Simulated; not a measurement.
# Ba2F2Co2Sb2, PBE +U: a self-consistent calculation at fixed positions

Program: an electronic-structure code (development build), plane waves with its own PAW datasets. The cell is a known structure type with other elements put in, then strained and with its atoms displaced. It was generated, and needn't be a real material.

## Input

Lengths are in Å, energies in eV and positions fractional. Keys for the starting density, mixing and convergence are left out.

```yaml
crystal:
  lattice:
    - [4.432891, 0.034413, 0.020763]
    - [0.034413, 4.43106, -0.038453]
    - [0.045746, -0.084722, 9.843224]
  atoms:
    - { symbol: Ba, position: [0.758304, 0.76609, 0.335868] }
    - { symbol: Ba, position: [0.252356, 0.253853, 0.64298] }
    - { symbol: F, position: [0.264097, 0.749465, 0.501147] }
    - { symbol: F, position: [0.735493, 0.251368, 0.506116] }
    - { symbol: Co, position: [0.251354, 0.792976, 0.004003], spin: 3.0 }
    - { symbol: Co, position: [0.756533, 0.28, 0.001828], spin: -3.0 }
    - { symbol: Sb, position: [0.258292, 0.244096, 0.157415] }
    - { symbol: Sb, position: [0.783066, 0.769601, 0.824319] }
kpoints:
  mp_grid: { grid: [4, 4, 2], shift: [0.5, 0.0, 0.0] }
magnetization:
  spin_polarized: true
scf:
  occupations: { method: fermi_dirac }
hamiltonian:
  pseudopotentials: { kind: paw }
  xc: pbe
  hubbard:
    projectors: all-electron-ortho-atomic
    sites: [{ species: Co, l: d, u_eff: 5.19 }]
basis:
  ecutwfc: 420
```

## Result

- Free energy: -36740.2148 eV per cell, -4592.5269 eV per atom (its zero depends on the PAW datasets)
- Energy extrapolated to zero smearing: -36740.1607 eV per cell
- Valence electrons: 98
- k-points at the start of the run: 16
- Spin: collinear
- Total spin moment of the cell: about 0.0 μB

Electrons near each atom are the smooth valence density's integral over a sphere (radii in Å: Ba 1.40, F 0.96, Co 1.39, Sb 1.40). The spheres may overlap, only waves up to 11 Å⁻¹ are summed, and the values aren't ionic charges. The spin moments are the program's own, from other spheres that don't overlap.

| Atom | Electrons | Spin moment, μB |
|---|---|---|
| Ba 1 | 7.34 | 0.00 |
| Ba 2 | 7.39 | 0.00 |
| F 3 | 6.70 | 0.00 |
| F 4 | 6.70 | 0.00 |
| Co 5 | 16.24 | 1.95 |
| Co 6 | 16.19 | -1.99 |
| Sb 7 | 13.24 | 0.00 |
| Sb 8 | 13.10 | 0.00 |

Long-wave Fourier components of the smooth valence density, as its integral over the cell times exp(-iG·r), in electrons:

| h k l | d, Å | Re | Im |
|---|---|---|---|
| 0 0 1 | 9.842 | 23.3 | -0.13 |
| 0 0 2 | 4.921 | 26.5 | -3.71 |
| 1 0 0 | 4.432 | 1.32 | -0.29 |
| 0 1 0 | 4.430 | 3.37 | -0.42 |
| 0 1 -1 | 4.066 | 11.7 | -1.04 |
| 1 0 1 | 4.056 | -8.30 | 1.59 |
| 1 0 -1 | 4.027 | 12.7 | -2.77 |
| 0 1 1 | 4.014 | -7.98 | -0.56 |
| 0 1 -2 | 3.321 | 24.0 | -4.01 |
| 1 0 2 | 3.309 | -25.5 | -0.45 |
| 0 0 3 | 3.281 | 3.38 | -2.37 |
| 1 0 -2 | 3.278 | 21.9 | -5.07 |
| 0 1 2 | 3.264 | -23.6 | -2.13 |
| 1 1 0 | 3.158 | 10.7 | -2.62 |

This state isn't known to be the ground state.
